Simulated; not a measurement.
# GdN2Ge2, a composed functional: a self-consistent calculation at fixed positions

Program: an electronic-structure code (development build), plane waves with its own PAW datasets. The cell is a known structure type with other elements put in, at an estimated volume. It was generated, and needn't be a real material.

## Input

Lengths are in Å, energies in eV and positions fractional. Keys for the starting density, mixing and convergence are left out.

```yaml
crystal:
  lattice:
    - [0.0, 4.140062, 0.0]
    - [4.140062, 0.0, 0.0]
    - [2.070031, 2.070031, -4.869754]
  atoms:
    - { symbol: Gd, position: [0.0, 0.0, 0.0] }
    - { symbol: "N", position: [0.75, 0.25, 0.5] }
    - { symbol: "N", position: [0.25, 0.75, 0.5] }
    - { symbol: Ge, position: [0.375, 0.375, 0.25] }
    - { symbol: Ge, position: [0.625, 0.625, 0.75] }
kpoints:
  mp_grid: { grid: [5, 5, 4], shift: [0.5, 0.5, 0.0] }
magnetization:
  spin_polarized: false
scf:
  occupations: { method: methfessel_paxton, width: 0.0446 }
  lower_state_search: "off"
hamiltonian:
  pseudopotentials: { kind: paw }
  xc: { exchange: { b88: 0.39, rpbe: 0.61 }, correlation: pbe }
basis:
  ecutwfc: 420
```

## Result

- Free energy: -18715.2332 eV per cell, -3743.0466 eV per atom (its zero depends on the PAW datasets)
- Energy extrapolated to zero smearing: -18715.2337 eV per cell
- Valence electrons: 56
- k-points at the start of the run: 33
- Spin: not polarised

Electrons near each atom are the smooth valence density's integral over a sphere (radii in Å: Gd 1.40, N 1.02, Ge 1.40). The spheres may overlap, only waves up to 11 Å⁻¹ are summed, and the values aren't ionic charges.

| Atom | Electrons |
|---|---|
| Gd 1 | 15.88 |
| N 2 | 4.46 |
| N 3 | 4.46 |
| Ge 4 | 12.81 |
| Ge 5 | 12.81 |

Long-wave Fourier components of the smooth valence density, as its integral over the cell times exp(-iG·r), in electrons:

| h k l | d, Å | Re | Im |
|---|---|---|---|
| 0 0 1 | 4.870 | 5.50 | 0.00 |
| 0 1 0 | 3.810 | -2.87 | 0.00 |
| 0 1 1 | 3.810 | -2.87 | 0.00 |
| 1 0 0 | 3.810 | -2.87 | 0.00 |
| 1 0 1 | 3.810 | -2.87 | 0.00 |
| 1 1 1 | 2.928 | 22.6 | 0.00 |
| 1 -1 0 | 2.928 | 22.6 | 0.00 |
| 0 1 2 | 2.555 | 21.3 | 0.00 |
| 0 1 -1 | 2.555 | 21.3 | 0.00 |
| 1 0 2 | 2.555 | 21.3 | 0.00 |
| 1 0 -1 | 2.555 | 21.3 | 0.00 |
| 1 1 0 | 2.509 | 14.6 | 0.00 |
| 1 1 2 | 2.509 | 14.6 | 0.00 |
| 1 -1 1 | 2.509 | 14.6 | 0.00 |

A later search on this cell and these settings reached a state 21 meV per atom lower, so the state above isn't the ground state.
